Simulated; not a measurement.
# Ce2Si2Cu2, PBE +U: a self-consistent calculation at fixed positions

Program: an electronic-structure code (development build), plane waves with its own PAW datasets. The cell is a known structure type with other elements put in, at an estimated volume. It was generated, and needn't be a real material.

## Input

Lengths are in Å, energies in eV and positions fractional. Keys for the starting density, mixing and convergence are left out.

```yaml
crystal:
  lattice:
    - [4.26466962, 0.0, 0.0]
    - [0.0, 4.26466962, 0.0]
    - [0.0, 0.0, 6.91675076]
  atoms:
    - { symbol: Ce, position: [0.25, 0.25, 0.679], spin: 1.0 }
    - { symbol: Ce, position: [0.75, 0.75, 0.321], spin: 1.0 }
    - { symbol: Si, position: [0.25, 0.25, 0.175] }
    - { symbol: Si, position: [0.75, 0.75, 0.825] }
    - { symbol: Cu, position: [0.75, 0.25, 0.0], spin: 1.0 }
    - { symbol: Cu, position: [0.25, 0.75, 0.0], spin: 1.0 }
kpoints:
  mp_grid: { grid: [4, 4, 3], shift: [0.5, 0.5, 0.5] }
magnetization:
  spin_polarized: true
scf:
  occupations: { method: cold, width: 0.2925 }
hamiltonian:
  pseudopotentials: { kind: paw }
  xc: pbe
  hubbard:
    projectors: all-electron-ortho-atomic
    sites:
      - { species: Ce, l: f, u_eff: 7.2 }
      - { species: Cu, l: d, u_eff: 6.96 }
basis:
  ecutwfc: 420
```

## Result

- Free energy: -27672.8955 eV per cell, -4612.1492 eV per atom (its zero depends on the PAW datasets)
- Energy extrapolated to zero smearing: -27672.8929 eV per cell
- Valence electrons: 70
- k-points at the start of the run: 24 (the crystal's symmetry wasn't imposed)
- Spin: collinear
- Total spin moment of the cell: about 2.6 μB

Electrons near each atom are the smooth valence density's integral over a sphere (radii in Å: Ce 1.40, Si 1.40, Cu 1.40). The spheres may overlap, only waves up to 11 Å⁻¹ are summed, and the values aren't ionic charges. The spin moments are the program's own, from other spheres that don't overlap.

| Atom | Electrons | Spin moment, μB |
|---|---|---|
| Ce 1 | 9.29 | 1.08 |
| Ce 2 | 9.29 | 1.08 |
| Si 3 | 3.40 | -0.01 |
| Si 4 | 3.40 | -0.01 |
| Cu 5 | 18.82 | 0.00 |
| Cu 6 | 18.82 | 0.00 |

Long-wave Fourier components of the smooth valence density, as the integral over the cell of the density times exp(-iG·r), in electrons:

| h k l | d, Å | Re | Im |
|---|---|---|---|
| 0 0 1 | 6.917 | 30.5 | 0.00 |
| 0 1 1 | 3.630 | 7.76 | 0.00 |
| 0 1 -1 | 3.630 | -7.76 | 0.00 |
| 1 0 1 | 3.630 | 7.76 | 0.00 |
| 1 0 -1 | 3.630 | -7.76 | 0.00 |
| 0 0 2 | 3.458 | 21.7 | 0.00 |
| 1 1 0 | 3.016 | 18.0 | 0.00 |
| 1 -1 0 | 3.016 | -18.0 | 0.00 |
| 1 1 1 | 2.764 | 30.8 | 0.00 |
| 1 1 -1 | 2.764 | 30.8 | 0.00 |
| 1 -1 1 | 2.764 | -30.8 | 0.00 |
| 1 -1 -1 | 2.764 | -30.8 | 0.00 |
| 0 1 2 | 2.686 | -6.85 | 0.00 |
| 0 1 -2 | 2.686 | 6.85 | 0.00 |

This state isn't known to be the ground state. An open f shell has many self-consistent states, and a run often ends in a higher one.
